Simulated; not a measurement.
# GdCuGa3, r2SCAN +U: a self-consistent calculation at fixed positions

Program: an electronic-structure code (development build), plane waves with its own PAW datasets. The cell is strained, with displaced atoms. It was generated, and needn't be a real material.

## Input

Lengths are in Å, energies in eV and positions fractional. Keys for the starting density, mixing and convergence are left out.

```yaml
crystal:
  lattice:
    - [-0.001039, 4.057802, -0.000501]
    - [4.024375, -0.001039, 0.005105]
    - [2.005141, 2.029022, -5.176705]
  atoms:
    - { symbol: Gd, position: [0.125496, 0.130303, 0.787727] }
    - { symbol: Cu, position: [0.516322, 0.560558, 0.955186] }
    - { symbol: Ga, position: [0.848825, 0.357477, 0.284661] }
    - { symbol: Ga, position: [0.367926, 0.86099, 0.26035] }
    - { symbol: Ga, position: [0.687957, 0.737133, 0.54005] }
kpoints:
  mp_grid: { grid: [5, 5, 4], shift: [0.5, 0.0, 0.0] }
magnetization:
  spin_polarized: false
scf:
  occupations: { method: fermi_dirac }
hamiltonian:
  pseudopotentials: { kind: paw }
  xc: r2scan
  hubbard:
    projectors: all-electron-ortho-atomic
    sites: [{ species: Ga, l: d, u_eff: 2.37 }]
basis:
  ecutwfc: 500
```

## Result

- Free energy: -27342.1129 eV per cell, -5468.4226 eV per atom (its zero depends on the PAW datasets)
- Energy extrapolated to zero smearing: -27342.0338 eV per cell
- Valence electrons: 76
- k-points at the start of the run: 51
- Spin: not polarised

Electrons near each atom are the smooth valence density's integral over a sphere (radii in Å: Gd 1.40, Cu 1.40, Ga 1.40). The spheres may overlap, only waves up to 11 Å⁻¹ are summed, and the values aren't ionic charges.

| Atom | Electrons |
|---|---|
| Gd 1 | 15.87 |
| Cu 2 | 18.94 |
| Ga 3 | 12.24 |
| Ga 4 | 12.28 |
| Ga 5 | 12.70 |

Eigenvalues of the Hubbard occupation matrices (for one spin):

- Ga 3 3d: 1.00 1.00 1.00 1.00 1.00
- Ga 4 3d: 1.00 1.00 1.00 1.00 1.00
- Ga 5 3d: 1.00 1.00 1.00 1.00 1.00

Long-wave Fourier components of the smooth valence density, as its integral over the cell times exp(-iG·r), in electrons:

| h k l | d, Å | Re | Im |
|---|---|---|---|
| 0 0 1 | 5.179 | 5.90 | -0.46 |
| 1 0 1 | 3.779 | -3.90 | -6.77 |
| 1 0 0 | 3.778 | -12.0 | 3.02 |
| 0 1 0 | 3.754 | -6.98 | 6.88 |
| 0 1 1 | 3.748 | -5.81 | -1.47 |
| 1 -1 0 | 2.858 | 14.4 | 6.85 |
| 1 1 1 | 2.857 | 14.5 | -4.75 |
| 1 0 2 | 2.630 | -15.0 | 12.5 |
| 1 0 -1 | 2.629 | -13.6 | -11.5 |
| 0 1 -1 | 2.624 | -12.3 | -6.07 |
| 0 1 2 | 2.617 | -11.1 | 12.2 |
| 0 0 2 | 2.590 | -5.19 | 12.0 |
| 1 -1 1 | 2.505 | 7.09 | 31.4 |
| 1 1 0 | 2.503 | 7.43 | -34.7 |

This state isn't known to be the ground state.
